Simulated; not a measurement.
# H2Ge2Sr2Ga2, a composed functional: a self-consistent calculation at fixed positions

Program: an electronic-structure code (development build), plane waves with its own PAW datasets. The cell is strained, with displaced atoms. It was generated, and needn't be a real material.

## Input

Lengths are in Å, energies in eV and positions fractional. Keys for the starting density, mixing and convergence are left out.

```yaml
crystal:
  lattice:
    - [6.368066, 3.773859, 0.014527]
    - [-2.112657, 3.756484, -0.020968]
    - [0.020965, -0.016497, 5.015373]
  atoms:
    - { symbol: H, position: [0.317538, 0.992767, 0.8986] }
    - { symbol: H, position: [0.817788, 0.472691, 0.88286] }
    - { symbol: Ge, position: [0.166612, 0.522116, 0.452172] }
    - { symbol: Ge, position: [0.663625, 0.029153, 0.455333] }
    - { symbol: Sr, position: [0.992927, 0.003422, 0.013097] }
    - { symbol: Sr, position: [0.499544, 0.488985, 0.985712] }
    - { symbol: Ga, position: [0.325312, 0.006234, 0.603632] }
    - { symbol: Ga, position: [0.844604, 0.541932, 0.562839] }
kpoints:
  mp_grid: { grid: [3, 4, 4], shift: [0.5, 0.5, 0.0] }
magnetization:
  spin_polarized: false
scf:
  occupations: { method: cold, width: 0.0133 }
  lower_state_search: "off"
hamiltonian:
  pseudopotentials: { kind: paw }
  xc: { exchange: r2scan, correlation: pbe }
basis:
  ecutwfc: 500
```

## Result

- Free energy: -23329.9702 eV per cell, -2916.2463 eV per atom (its zero depends on the PAW datasets)
- Energy extrapolated to zero smearing: -23329.9702 eV per cell
- Valence electrons: 76
- k-points at the start of the run: 24
- Spin: not polarised

Electrons near each atom are the smooth valence density's integral over a sphere (radii in Å: H 0.66, Ge 1.40, Sr 1.40, Ga 1.40). The spheres may overlap, only waves up to 11 Å⁻¹ are summed, and the values aren't ionic charges.

| Atom | Electrons |
|---|---|
| H 1 | 0.77 |
| H 2 | 0.71 |
| Ge 3 | 13.08 |
| Ge 4 | 13.03 |
| Sr 5 | 8.02 |
| Sr 6 | 7.99 |
| Ga 7 | 12.38 |
| Ga 8 | 12.25 |

Long-wave Fourier components of the smooth valence density, as its integral over the cell times exp(-iG·r), in electrons:

| h k l | d, Å | Re | Im |
|---|---|---|---|
| 1 0 0 | 7.400 | 1.03 | -0.49 |
| 0 0 1 | 5.015 | -26.8 | 5.28 |
| 0 1 0 | 4.309 | 0.30 | 1.16 |
| 1 0 1 | 4.160 | 0.62 | -2.06 |
| 1 0 -1 | 4.144 | -3.50 | 1.41 |
| 1 1 0 | 3.761 | -9.65 | 4.01 |
| 2 0 0 | 3.700 | -9.95 | 0.14 |
| 1 -1 0 | 3.687 | -11.0 | -3.30 |
| 0 1 -1 | 3.284 | 1.72 | -3.61 |
| 0 1 1 | 3.252 | 0.26 | -0.56 |
| 1 1 -1 | 3.018 | 12.3 | -2.64 |
| 1 1 1 | 2.999 | 38.6 | -9.69 |
| 1 -1 1 | 2.986 | 39.6 | -1.02 |
| 2 0 1 | 2.983 | 11.3 | 1.51 |

This state isn't known to be the ground state.
